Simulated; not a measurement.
# KAlS2Ga8, r2SCAN: a self-consistent calculation at fixed positions

Program: an electronic-structure code (development build), plane waves with its own PAW datasets. The cell is a known structure type with other elements put in, at an estimated volume. It was generated, and needn't be a real material.

## Input

Lengths are in Å, energies in eV and positions fractional. Keys for the starting density, mixing and convergence are left out.

```yaml
crystal:
  lattice:
    - [5.442329, 0.0, 0.0]
    - [-2.721165, 4.7132, 0.0]
    - [0.0, 0.0, 9.20547]
  atoms:
    - { symbol: K, position: [0.0, 0.0, 0.0] }
    - { symbol: Al, position: [0.0, 0.0, 0.5] }
    - { symbol: S, position: [0.3333, 0.6667, 0.222] }
    - { symbol: S, position: [0.6667, 0.3333, 0.778] }
    - { symbol: Ga, position: [0.3333, 0.6667, 0.016] }
    - { symbol: Ga, position: [0.6667, 0.3333, 0.984] }
    - { symbol: Ga, position: [0.328, 0.344, 0.317] }
    - { symbol: Ga, position: [0.656, 0.984, 0.317] }
    - { symbol: Ga, position: [0.016, 0.672, 0.317] }
    - { symbol: Ga, position: [0.344, 0.328, 0.683] }
    - { symbol: Ga, position: [0.984, 0.656, 0.683] }
    - { symbol: Ga, position: [0.672, 0.016, 0.683] }
kpoints:
  mp_grid: { grid: [4, 4, 2], shift: [0.0, 0.0, 0.0] }
magnetization:
  spin_polarized: false
scf:
  occupations: { method: fermi_dirac }
  lower_state_search: "off"
hamiltonian:
  pseudopotentials: { kind: paw }
  xc: r2scan
basis:
  ecutwfc: 500
```

## Result

- Free energy: -34202.6907 eV per cell, -2850.2242 eV per atom (its zero depends on the PAW datasets)
- Energy extrapolated to zero smearing: -34202.5905 eV per cell
- Valence electrons: 128
- k-points at the start of the run: 14
- Spin: not polarised

Electrons near each atom are the smooth valence density's integral over a sphere (radii in Å: K 1.40, Al 1.40, S 1.32, Ga 1.40). The spheres may overlap, only waves up to 11 Å⁻¹ are summed, and the values aren't ionic charges.

| Atom | Electrons |
|---|---|
| K 1 | 7.95 |
| Al 2 | 2.35 |
| S 3 | 6.78 |
| S 4 | 6.78 |
| Ga 5 | 12.52 |
| Ga 6 | 12.52 |
| Ga 7 | 12.47 |
| Ga 8 | 12.47 |
| Ga 9 | 12.47 |
| Ga 10 | 12.47 |
| Ga 11 | 12.47 |
| Ga 12 | 12.47 |

Long-wave Fourier components of the smooth valence density, as its integral over the cell times exp(-iG·r), in electrons:

| h k l | d, Å | Re | Im |
|---|---|---|---|
| 0 0 1 | 9.206 | 1.96 | 0.00 |
| 0 1 0 | 4.713 | -7.54 | 0.00 |
| 1 0 0 | 4.713 | -7.54 | 0.00 |
| 1 -1 0 | 4.713 | -7.55 | 0.00 |
| 0 0 2 | 4.603 | -21.6 | 0.00 |
| 1 0 1 | 4.195 | -17.1 | 0.00 |
| 1 0 -1 | 4.195 | 5.31 | 0.00 |
| 0 1 1 | 4.195 | 5.31 | 0.00 |
| 0 1 -1 | 4.195 | -17.1 | 0.00 |
| 1 -1 1 | 4.195 | 5.29 | 0.00 |
| 1 -1 -1 | 4.195 | -17.1 | 0.00 |
| 0 1 2 | 3.293 | 2.90 | 0.00 |
| 0 1 -2 | 3.293 | -2.96 | 0.00 |
| 1 0 2 | 3.293 | -2.96 | 0.00 |

This state isn't known to be the ground state.
